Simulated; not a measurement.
# NiCoO2, revPBE with spin-orbit coupling: a self-consistent calculation at fixed positions

Program: an electronic-structure code (development build), plane waves with its own PAW datasets. The cell is a known structure type with other elements put in, then strained and with its atoms displaced. It was generated, and needn't be a real material.

## Input

Lengths are in Å, energies in eV and positions fractional. Keys for the starting density, mixing and convergence are left out.

```yaml
crystal:
  lattice:
    - [0.672274, -2.635276, -0.027236]
    - [5.206188, 2.638367, 0.128393]
    - [-0.631522, 1.271634, 2.412496]
  atoms:
    - { symbol: Ni, position: [0.90765, 0.979455, 0.956989], spin: 2, spin_axis: [-0.2256, 0.45427, 0.86183] }
    - { symbol: Co, position: [0.980203, 0.485552, 0.515466], spin: 3, spin_axis: [-0.2256, 0.45427, 0.86183] }
    - { symbol: O, position: [0.241139, 0.319043, 0.115869] }
    - { symbol: O, position: [0.76955, 0.68445, 0.929161] }
kpoints:
  mp_grid: { grid: [8, 3, 7], shift: [0.5, 0.5, 0.0] }
magnetization:
  noncollinear: true
  spin_orbit: true
scf:
  occupations: { method: methfessel_paxton, width: 0.0139 }
hamiltonian:
  pseudopotentials: { kind: paw_fr }
  xc: revpbe
basis:
  ecutwfc: 420
```

## Result

- Free energy: -12108.5348 eV per cell, -3027.1337 eV per atom (its zero depends on the PAW datasets)
- Energy extrapolated to zero smearing: -12108.5348 eV per cell
- Valence electrons: 47
- k-points at the start of the run: 168
- Spin: spinor wavefunctions
- Total spin moment of the cell: about (0.0, 0.1, 0.1) μB

Electrons near each atom are the smooth valence density's integral over a sphere (radii in Å: Ni 1.38, Co 1.39, O 0.95). The spheres may overlap, only waves up to 11 Å⁻¹ are summed, and the values aren't ionic charges. The spin moments are the program's own, under a smooth weight round each atom that overlaps its neighbours', so an atom can show some of a neighbour's spin and they needn't add up to the total.

| Atom | Electrons | Spin moment (x, y, z), μB |
|---|---|---|
| Ni 1 | 18.25 | -0.03, 0.06, 0.14 |
| Co 2 | 18.25 | 0.00, -0.01, -0.01 |
| O 3 | 5.80 | 0.00, 0.00, 0.00 |
| O 4 | 5.84 | 0.00, 0.01, 0.02 |

Long-wave Fourier components of the smooth valence density, as its integral over the cell times exp(-iG·r), in electrons:

| h k l | d, Å | Re | Im |
|---|---|---|---|
| 0 1 0 | 5.668 | -3.51 | 0.78 |
| 0 2 0 | 2.834 | 19.1 | 5.70 |
| 0 0 1 | 2.404 | 6.65 | 3.38 |
| 1 0 -1 | 2.366 | 5.18 | 1.70 |
| 1 -1 0 | 2.316 | 5.99 | 4.57 |
| 1 -1 -1 | 2.307 | 25.3 | 3.86 |
| 0 1 -1 | 2.300 | 23.1 | 0.54 |
| 1 0 0 | 2.280 | 20.8 | 7.61 |
| 0 1 1 | 2.135 | 14.8 | 5.07 |
| 1 1 -1 | 2.078 | 13.1 | 7.06 |
| 1 -2 0 | 2.029 | 14.8 | 2.83 |
| 1 -2 -1 | 1.963 | -4.89 | -0.61 |
| 1 1 0 | 1.960 | -6.87 | 4.96 |
| 0 2 -1 | 1.934 | -4.22 | -3.33 |

This state isn't known to be the ground state.
